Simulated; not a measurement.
# Cu4O4H4Br4, a composed functional: a self-consistent calculation at fixed positions

Program: an electronic-structure code (development build), plane waves with its own PAW datasets. The cell is a known structure type with other elements put in, then strained and with its atoms displaced. It was generated, and needn't be a real material.

## Input

Lengths are in Å, energies in eV and positions fractional. Keys for the starting density, mixing and convergence are left out.

```yaml
crystal:
  lattice:
    - [5.887346, 0.063711, 0.027233]
    - [0.076511, 6.869707, -0.080132]
    - [-2.704723, -0.096331, 5.782661]
  atoms:
    - { symbol: Cu, position: [0.25973, 0.122294, 0.970218] }
    - { symbol: Cu, position: [0.247973, 0.616337, 0.036513] }
    - { symbol: Cu, position: [0.746584, 0.88327, 0.040422] }
    - { symbol: Cu, position: [0.757595, 0.381466, 0.974348] }
    - { symbol: O, position: [0.146394, 0.349189, 0.116629] }
    - { symbol: O, position: [0.345153, 0.858908, 0.880691] }
    - { symbol: O, position: [0.848665, 0.650036, 0.880478] }
    - { symbol: O, position: [0.649264, 0.152505, 0.118799] }
    - { symbol: H, position: [0.217581, 0.347429, 0.294843] }
    - { symbol: H, position: [0.275018, 0.847395, 0.71009] }
    - { symbol: H, position: [0.783237, 0.649705, 0.709228] }
    - { symbol: H, position: [0.727044, 0.149778, 0.286993] }
    - { symbol: Br, position: [0.31947, 0.406108, 0.692633] }
    - { symbol: Br, position: [0.169816, 0.91285, 0.308537] }
    - { symbol: Br, position: [0.680217, 0.592183, 0.305741] }
    - { symbol: Br, position: [0.815079, 0.096538, 0.685659] }
kpoints:
  mp_grid: { grid: [4, 3, 3], shift: [0.0, 0.0, 0.5] }
magnetization:
  spin_polarized: false
scf:
  occupations: { method: fermi_dirac }
  lower_state_search: "off"
hamiltonian:
  pseudopotentials: { kind: paw }
  xc: { exchange: pbe, correlation: pbe }
basis:
  ecutwfc: 420
```

## Result

- Free energy: -39965.8960 eV per cell, -2497.8685 eV per atom (its zero depends on the PAW datasets)
- Energy extrapolated to zero smearing: -39965.7192 eV per cell
- Valence electrons: 132
- k-points at the start of the run: 19
- Spin: not polarised

Electrons near each atom are the smooth valence density's integral over a sphere (radii in Å: Cu 1.40, O 0.95, H 0.66, Br 1.40). The spheres may overlap, only waves up to 11 Å⁻¹ are summed, and the values aren't ionic charges.

| Atom | Electrons |
|---|---|
| Cu 1 | 18.54 |
| Cu 2 | 18.38 |
| Cu 3 | 18.49 |
| Cu 4 | 18.44 |
| O 5 | 5.75 |
| O 6 | 5.77 |
| O 7 | 5.77 |
| O 8 | 5.80 |
| H 9 | 0.89 |
| H 10 | 0.99 |
| H 11 | 0.98 |
| H 12 | 1.03 |
| Br 13 | 6.09 |
| Br 14 | 6.07 |
| Br 15 | 6.09 |
| Br 16 | 6.06 |

Long-wave Fourier components of the smooth valence density, as its integral over the cell times exp(-iG·r), in electrons:

| h k l | d, Å | Re | Im |
|---|---|---|---|
| 0 1 0 | 6.867 | -0.07 | -1.24 |
| 0 0 1 | 5.794 | 75.6 | -2.27 |
| 1 0 0 | 5.344 | 0.06 | 0.23 |
| 1 0 -1 | 5.149 | -1.59 | 0.17 |
| 0 1 -1 | 4.480 | -5.73 | -0.84 |
| 0 1 1 | 4.378 | 4.57 | -0.93 |
| 1 1 0 | 4.238 | -3.00 | 0.54 |
| 1 -1 0 | 4.197 | -2.24 | -0.11 |
| 1 1 -1 | 4.181 | -14.9 | 0.53 |
| 1 -1 -1 | 4.060 | -14.8 | 0.27 |
| 0 2 0 | 3.433 | 4.29 | -0.02 |
| 1 0 1 | 3.299 | 0.67 | -0.40 |
| 1 0 -2 | 3.162 | -1.94 | -0.32 |
| 0 2 -1 | 2.985 | -1.10 | 0.56 |

This state isn't known to be the ground state.
